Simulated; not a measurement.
# Cl6F3B3, a composed functional: a self-consistent calculation at fixed positions

Program: an electronic-structure code (development build), plane waves with its own PAW datasets. The cell is a known structure type with other elements put in, then strained and with its atoms displaced. It was generated, and needn't be a real material.

## Input

Lengths are in Å, energies in eV and positions fractional. Keys for the starting density, mixing and convergence are left out.

```yaml
crystal:
  lattice:
    - [4.506942, 2.585079, 3.495945]
    - [-4.484862, 2.578642, 3.472334]
    - [0.005465, -5.155405, 3.477967]
  atoms:
    - { symbol: Cl, position: [0.399718, 0.859658, 0.73189] }
    - { symbol: Cl, position: [0.715999, 0.382363, 0.857357] }
    - { symbol: Cl, position: [0.839803, 0.740868, 0.400844] }
    - { symbol: F, position: [0.813653, 0.069295, 0.117144] }
    - { symbol: F, position: [0.116889, 0.8479, 0.063281] }
    - { symbol: F, position: [0.065338, 0.10379, 0.82045] }
    - { symbol: Cl, position: [0.612842, 0.118006, 0.270921] }
    - { symbol: Cl, position: [0.262575, 0.595078, 0.150733] }
    - { symbol: Cl, position: [0.142214, 0.26194, 0.591827] }
    - { symbol: B, position: [0.190931, 0.934782, 0.881071] }
    - { symbol: B, position: [0.869846, 0.209531, 0.942664] }
    - { symbol: B, position: [0.953966, 0.879249, 0.191513] }
kpoints:
  mp_grid: { grid: [3, 3, 3], shift: [0.5, 0.0, 0.5] }
magnetization:
  spin_polarized: false
scf:
  occupations: { method: fermi_dirac }
  lower_state_search: "off"
hamiltonian:
  pseudopotentials: { kind: paw }
  xc: { exchange: r2scan, correlation: pbe }
basis:
  ecutwfc: 500
```

## Result

- Free energy: -9385.6508 eV per cell, -782.1376 eV per atom (its zero depends on the PAW datasets)
- Energy extrapolated to zero smearing: -9385.5348 eV per cell
- Valence electrons: 72
- k-points at the start of the run: 14
- Spin: not polarised

Electrons near each atom are the smooth valence density's integral over a sphere (radii in Å: Cl 1.28, F 0.96, B 1.15). The spheres may overlap, only waves up to 11 Å⁻¹ are summed, and the values aren't ionic charges.

| Atom | Electrons |
|---|---|
| Cl 1 | 6.37 |
| Cl 2 | 6.49 |
| Cl 3 | 6.33 |
| F 4 | 7.05 |
| F 5 | 7.10 |
| F 6 | 6.98 |
| Cl 7 | 6.76 |
| Cl 8 | 6.38 |
| Cl 9 | 6.41 |
| B 10 | 4.80 |
| B 11 | 3.97 |
| B 12 | 4.26 |

Long-wave Fourier components of the smooth valence density, as its integral over the cell times exp(-iG·r), in electrons:

| h k l | d, Å | Re | Im |
|---|---|---|---|
| 1 0 0 | 6.255 | 13.6 | -0.74 |
| 0 1 0 | 6.223 | 16.8 | -1.54 |
| 0 0 1 | 6.213 | 13.8 | -1.68 |
| 1 -1 0 | 4.496 | -1.99 | 2.57 |
| 1 0 -1 | 4.477 | -3.06 | -1.26 |
| 0 1 -1 | 4.471 | -2.32 | 0.96 |
| 1 0 1 | 4.342 | 13.9 | 0.10 |
| 1 1 0 | 4.332 | 14.7 | 0.42 |
| 0 1 1 | 4.326 | 14.4 | -0.06 |
| 1 -1 1 | 3.646 | -3.89 | 2.65 |
| 1 -1 -1 | 3.639 | -7.99 | -4.92 |
| 1 1 -1 | 3.630 | -4.03 | 2.61 |
| 1 1 1 | 3.482 | 45.9 | 0.57 |
| 2 0 0 | 3.128 | -7.11 | -5.64 |

This state isn't known to be the ground state.
